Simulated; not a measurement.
# Zr4Cu2S8, PBE: a self-consistent calculation at fixed positions

Program: an electronic-structure code (development build), plane waves with its own PAW datasets. The cell is a slab in vacuum. It was generated, and needn't be a real material.

## Input

Lengths are in Å, energies in eV and positions fractional. Keys for the starting density, mixing and convergence are left out.

```yaml
crystal:
  lattice:
    - [7.447882, 0.0, 0.0]
    - [-0.005763, 7.646688, 0.0]
    - [0.0, 0.0, 13.579978]
  atoms:
    - { symbol: Zr, position: [0.834556, 0.427657, 0.154867] }
    - { symbol: Zr, position: [0.288193, 0.427342, 0.153785] }
    - { symbol: Zr, position: [0.06955, 0.199253, 0.326098] }
    - { symbol: Zr, position: [0.026288, 0.681531, 0.339903] }
    - { symbol: Cu, position: [0.068285, 0.935598, 0.031913], spin: 1.0 }
    - { symbol: Cu, position: [0.581169, 0.947005, 0.233422], spin: -1.0 }
    - { symbol: S, position: [0.810253, 0.938615, 0.329906] }
    - { symbol: S, position: [0.812898, 0.467441, 0.333381] }
    - { symbol: S, position: [0.538486, 0.193862, 0.147782] }
    - { symbol: S, position: [0.076867, 0.186362, 0.141171] }
    - { symbol: S, position: [0.304026, 0.923658, 0.335442] }
    - { symbol: S, position: [0.278872, 0.470576, 0.345061] }
    - { symbol: S, position: [0.587408, 0.685121, 0.159997] }
    - { symbol: S, position: [0.072304, 0.709643, 0.131514] }
kpoints:
  mp_grid: { grid: [3, 3, 1], shift: [0.0, 0.5, 0.0] }
magnetization:
  spin_polarized: true
scf:
  occupations: { method: fermi_dirac, width: 0.0211 }
hamiltonian:
  pseudopotentials: { kind: paw }
  xc: pbe
basis:
  ecutwfc: 420
```

## Result

- Free energy: -37211.9568 eV per cell, -2657.9969 eV per atom (its zero depends on the PAW datasets)
- Energy extrapolated to zero smearing: -37211.9502 eV per cell
- Valence electrons: 134
- k-points at the start of the run: 5
- Spin: collinear
- Total spin moment of the cell: about 0.7 μB

Electrons near each atom are the smooth valence density's integral over a sphere (radii in Å: Zr 1.40, Cu 1.40, S 1.32). The spheres may overlap, only waves up to 11 Å⁻¹ are summed, and the values aren't ionic charges. The spin moments are the program's own, from other spheres that don't overlap.

| Atom | Electrons | Spin moment, μB |
|---|---|---|
| Zr 1 | 9.91 | 0.06 |
| Zr 2 | 9.94 | 0.09 |
| Zr 3 | 9.86 | 0.14 |
| Zr 4 | 10.05 | 0.03 |
| Cu 5 | 18.27 | 0.01 |
| Cu 6 | 18.79 | 0.00 |
| S 7 | 5.40 | 0.00 |
| S 8 | 5.52 | 0.00 |
| S 9 | 5.32 | 0.00 |
| S 10 | 5.52 | 0.01 |
| S 11 | 5.20 | -0.01 |
| S 12 | 5.39 | 0.00 |
| S 13 | 5.25 | 0.00 |
| S 14 | 5.34 | 0.00 |

Long-wave Fourier components of the smooth valence density, as its integral over the cell times exp(-iG·r), in electrons:

| h k l | d, Å | Re | Im |
|---|---|---|---|
| 0 0 1 | 13.580 | 24.0 | -99.4 |
| 0 1 0 | 7.647 | 13.8 | 6.13 |
| 1 0 0 | 7.448 | 23.5 | -6.94 |
| 0 0 2 | 6.790 | -33.6 | -13.9 |
| 0 1 1 | 6.663 | 10.9 | -3.33 |
| 0 1 -1 | 6.663 | 8.11 | 5.38 |
| 1 0 1 | 6.530 | 7.42 | -10.9 |
| 1 0 -1 | 6.530 | 5.71 | 2.25 |
| 1 -1 0 | 5.337 | 0.10 | 0.10 |
| 1 1 0 | 5.333 | -6.89 | 2.26 |
| 0 1 2 | 5.077 | -1.23 | 6.90 |
| 0 1 -2 | 5.077 | 10.1 | 0.84 |
| 1 0 2 | 5.018 | 22.3 | -3.11 |
| 1 0 -2 | 5.018 | 17.7 | -22.6 |

This state isn't known to be the ground state.
